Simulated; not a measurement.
# Mg2Cr4F8, revPBE: a self-consistent calculation at fixed positions

Program: an electronic-structure code (development build), plane waves with its own PAW datasets. The cell is a known structure type with other elements put in, at an estimated volume. It was generated, and needn't be a real material.

## Input

Lengths are in Å, energies in eV and positions fractional. Keys for the starting density, mixing and convergence are left out.

```yaml
crystal:
  lattice:
    - [0.0, 4.34578137, 4.34578137]
    - [4.34578137, 0.0, 4.34578137]
    - [4.34578137, 4.34578137, 0.0]
  atoms:
    - { symbol: Mg, position: [0.375, 0.375, 0.375] }
    - { symbol: Mg, position: [0.625, 0.625, 0.625] }
    - { symbol: Cr, position: [0.0, 0.0, 0.0] }
    - { symbol: Cr, position: [0.5, 0.0, 0.0] }
    - { symbol: Cr, position: [0.0, 0.0, 0.5] }
    - { symbol: Cr, position: [0.0, 0.5, 0.0] }
    - { symbol: F, position: [0.23872, 0.23872, 0.23872] }
    - { symbol: F, position: [0.21615, 0.76128, 0.76128] }
    - { symbol: F, position: [0.23872, 0.23872, 0.78386] }
    - { symbol: F, position: [0.76128, 0.21615, 0.76128] }
    - { symbol: F, position: [0.78386, 0.23872, 0.23872] }
    - { symbol: F, position: [0.76128, 0.76128, 0.76128] }
    - { symbol: F, position: [0.23872, 0.78386, 0.23872] }
    - { symbol: F, position: [0.76128, 0.76128, 0.21615] }
kpoints:
  mp_grid: { grid: [4, 4, 4], shift: [0.0, 0.0, 0.0] }
magnetization:
  spin_polarized: false
scf:
  occupations: { method: gaussian, width: 0.0596 }
  lower_state_search: "off"
hamiltonian:
  pseudopotentials: { kind: paw }
  xc: revpbe
basis:
  ecutwfc: 420
```

## Result

- Free energy: -23846.7879 eV per cell, -1703.3420 eV per atom (its zero depends on the PAW datasets)
- Energy extrapolated to zero smearing: -23846.7552 eV per cell
- Valence electrons: 132
- k-points at the start of the run: 8
- Spin: not polarised

Electrons near each atom are the smooth valence density's integral over a sphere (radii in Å: Mg 1.40, Cr 1.40, F 0.96). The spheres may overlap, only waves up to 11 Å⁻¹ are summed, and the values aren't ionic charges.

| Atom | Electrons |
|---|---|
| Mg 1 | 9.22 |
| Mg 2 | 9.22 |
| Cr 3 | 13.59 |
| Cr 4 | 13.59 |
| Cr 5 | 13.59 |
| Cr 6 | 13.59 |
| F 7 | 6.77 |
| F 8 | 6.77 |
| F 9 | 6.77 |
| F 10 | 6.77 |
| F 11 | 6.77 |
| F 12 | 6.77 |
| F 13 | 6.77 |
| F 14 | 6.77 |

Long-wave Fourier components of the smooth valence density, as its integral over the cell times exp(-iG·r), in electrons:

| h k l | d, Å | Re | Im |
|---|---|---|---|
| 0 0 1 | 5.018 | 17.2 | 0.00 |
| 0 1 0 | 5.018 | 17.2 | 0.00 |
| 1 0 0 | 5.018 | 17.2 | 0.00 |
| 1 1 1 | 5.018 | -17.2 | 0.00 |
| 0 1 -1 | 3.073 | 15.0 | 0.00 |
| 1 0 -1 | 3.073 | 15.0 | 0.00 |
| 1 1 2 | 3.073 | -15.0 | 0.00 |
| 1 -1 0 | 3.073 | 15.0 | 0.00 |
| 1 2 1 | 3.073 | -15.0 | 0.00 |
| 2 1 1 | 3.073 | -15.0 | 0.00 |
| 0 1 2 | 2.621 | 25.2 | 0.00 |
| 0 2 1 | 2.621 | 25.2 | 0.00 |
| 1 0 2 | 2.621 | 25.2 | 0.00 |
| 1 -1 1 | 2.621 | -25.2 | 0.00 |

This state isn't known to be the ground state.
